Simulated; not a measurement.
# CaMgC2F6, a composed functional: a self-consistent calculation at fixed positions

Program: an electronic-structure code (development build), plane waves with its own PAW datasets. The cell is a known structure type with other elements put in, then strained and with its atoms displaced. It was generated, and needn't be a real material.

## Input

Lengths are in Å, energies in eV and positions fractional. Keys for the starting density, mixing and convergence are left out.

```yaml
crystal:
  lattice:
    - [5.102358, -0.044045, 0.006716]
    - [-2.589323, 4.477795, -0.020163]
    - [-2.556444, 1.485752, 5.615806]
  atoms:
    - { symbol: Ca, position: [0.010215, 0.992169, 0.036274] }
    - { symbol: Mg, position: [0.506196, 0.501311, 0.497927] }
    - { symbol: C, position: [0.753704, 0.236874, 0.279497] }
    - { symbol: C, position: [0.26903, 0.768782, 0.749077] }
    - { symbol: F, position: [0.025669, 0.28909, 0.250062] }
    - { symbol: F, position: [0.724724, 0.472901, 0.2784] }
    - { symbol: F, position: [0.51964, 0.961952, 0.270929] }
    - { symbol: F, position: [0.974575, 0.713261, 0.741479] }
    - { symbol: F, position: [0.262696, 0.49559, 0.726578] }
    - { symbol: F, position: [0.491787, 0.056526, 0.734523] }
kpoints:
  mp_grid: { grid: [3, 3, 2], shift: [0, 0, 0] }
magnetization:
  spin_polarized: false
scf:
  occupations: { method: gaussian, width: 0.0495 }
hamiltonian:
  pseudopotentials: { kind: paw }
  xc: { preset: r2scan0, exx: 0.104 }
basis:
  ecutwfc: 500
```

## Result

The hybrid ran on the mesh above. Its free energy and density were then corrected to a 4×4×3 mesh, by adding the change that an r2SCAN run showed between the two meshes.

- Free energy: -9093.8521 eV per cell, -909.3852 eV per atom (its zero depends on the PAW datasets)
- Valence electrons: 70
- k-points at the start of the run: 10
- Spin: not polarised

Electrons near each atom are the smooth valence density's integral over a sphere (radii in Å: Ca 1.40, Mg 1.40, C 1.06, F 0.96). The spheres may overlap, only waves up to 11 Å⁻¹ are summed, and the values aren't ionic charges.

| Atom | Electrons |
|---|---|
| Ca 1 | 8.31 |
| Mg 2 | 8.86 |
| C 3 | 5.83 |
| C 4 | 5.14 |
| F 5 | 6.93 |
| F 6 | 6.98 |
| F 7 | 6.96 |
| F 8 | 6.90 |
| F 9 | 6.82 |
| F 10 | 6.94 |

Long-wave Fourier components of the smooth valence density, as its integral over the cell times exp(-iG·r), in electrons:

| h k l | d, Å | Re | Im |
|---|---|---|---|
| 0 0 1 | 5.625 | -5.47 | -1.69 |
| 0 1 0 | 4.316 | -3.77 | -1.39 |
| 1 -1 -1 | 4.306 | -4.16 | 0.81 |
| 1 0 0 | 4.252 | -2.85 | 0.13 |
| 1 -1 0 | 3.953 | -2.63 | -0.78 |
| 0 1 1 | 3.927 | 0.41 | -0.79 |
| 1 0 -1 | 3.900 | -0.90 | -0.15 |
| 0 1 -1 | 3.075 | 25.3 | 2.12 |
| 1 -1 -2 | 3.056 | 24.5 | 2.88 |
| 1 0 1 | 3.041 | 27.3 | -2.59 |
| 0 0 2 | 2.812 | -21.8 | -1.25 |
| 1 -1 1 | 2.699 | 3.45 | -0.45 |
| 0 1 2 | 2.680 | 0.83 | -0.36 |
| 1 0 -2 | 2.679 | 3.02 | 3.26 |

This state isn't known to be the ground state.
